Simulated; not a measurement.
# ReC3H9, PBE: a self-consistent calculation at fixed positions

Program: an electronic-structure code (development build), plane waves with its own PAW datasets. The system is an isolated atom, molecule or cluster in a periodic box.

## Input

Lengths are in Å, energies in eV and positions fractional. Keys for the starting density, mixing and convergence are left out.

```yaml
crystal:
  lattice:
    - [15.580371, 0.0, 0.0]
    - [0.0, 14.813723, 0.0]
    - [0.0, 0.0, 12.503398]
  atoms:
    - { symbol: Re, position: [0.492752032, 0.475659256, 0.579733011] }
    - { symbol: C, position: [0.382382634, 0.417988784, 0.492786261] }
    - { symbol: H, position: [0.386213558, 0.434006811, 0.407885498] }
    - { symbol: H, position: [0.382537443, 0.349060559, 0.495906245] }
    - { symbol: H, position: [0.327332044, 0.445993236, 0.518995965] }
    - { symbol: C, position: [0.498810167, 0.621610636, 0.546871685] }
    - { symbol: H, position: [0.499996634, 0.638435951, 0.457178602] }
    - { symbol: H, position: [0.437327081, 0.655568243, 0.577204448] }
    - { symbol: H, position: [0.555169245, 0.655727683, 0.592114502] }
    - { symbol: C, position: [0.612384897, 0.417282086, 0.504143299] }
    - { symbol: H, position: [0.613883051, 0.435545416, 0.419834057] }
    - { symbol: H, position: [0.672667956, 0.444610687, 0.54271467] }
    - { symbol: H, position: [0.613621251, 0.344272317, 0.512097825] }
kpoints:
  mp_grid: { grid: [1, 1, 1], shift: [0.0, 0.0, 0.0] }
magnetization:
  spin_polarized: false
scf:
  occupations: { method: cold, width: 0.0132 }
  lower_state_search: "off"
hamiltonian:
  pseudopotentials: { kind: paw }
  xc: pbe
basis:
  ecutwfc: 420
```

## Result

- Free energy: -11758.1759 eV per cell, -904.4751 eV per atom (its zero depends on the PAW datasets)
- Energy extrapolated to zero smearing: -11758.1727 eV per cell
- Valence electrons: 36
- k-points at the start of the run: 1
- Spin: not polarised

Electrons near each atom are the smooth valence density's integral over a sphere (radii in Å: Re 1.40, C 1.06, H 0.66). The spheres may overlap, only waves up to 11 Å⁻¹ are summed, and the values aren't ionic charges.

| Atom | Electrons |
|---|---|
| Re 1 | 13.34 |
| C 2 | 4.56 |
| H 3 | 0.87 |
| H 4 | 0.96 |
| H 5 | 0.98 |
| C 6 | 4.19 |
| H 7 | 0.80 |
| H 8 | 0.80 |
| H 9 | 0.78 |
| C 10 | 4.32 |
| H 11 | 0.87 |
| H 12 | 0.82 |
| H 13 | 0.87 |

Long-wave Fourier components of the smooth valence density, as its integral over the cell times exp(-iG·r), in electrons:

| h k l | d, Å | Re | Im |
|---|---|---|---|
| 1 0 0 | 15.580 | -31.1 | -0.84 |
| 0 1 0 | 14.814 | -30.5 | -4.07 |
| 0 0 1 | 12.503 | -32.2 | 8.09 |
| 1 1 0 | 10.736 | 26.4 | 2.98 |
| 1 -1 0 | 10.736 | 26.5 | -1.40 |
| 1 0 1 | 9.752 | 27.6 | -7.15 |
| 1 0 -1 | 9.752 | 27.8 | 8.63 |
| 0 1 1 | 9.555 | 26.6 | -3.31 |
| 0 1 -1 | 9.555 | 27.8 | 11.1 |
| 1 1 1 | 8.145 | -22.8 | 4.43 |
| 1 1 -1 | 8.145 | -23.9 | -9.97 |
| 1 -1 1 | 8.145 | -24.0 | 8.29 |
| 1 -1 -1 | 8.145 | -23.0 | -5.49 |
| 2 0 0 | 7.790 | 19.9 | 1.38 |

This state isn't known to be the ground state.
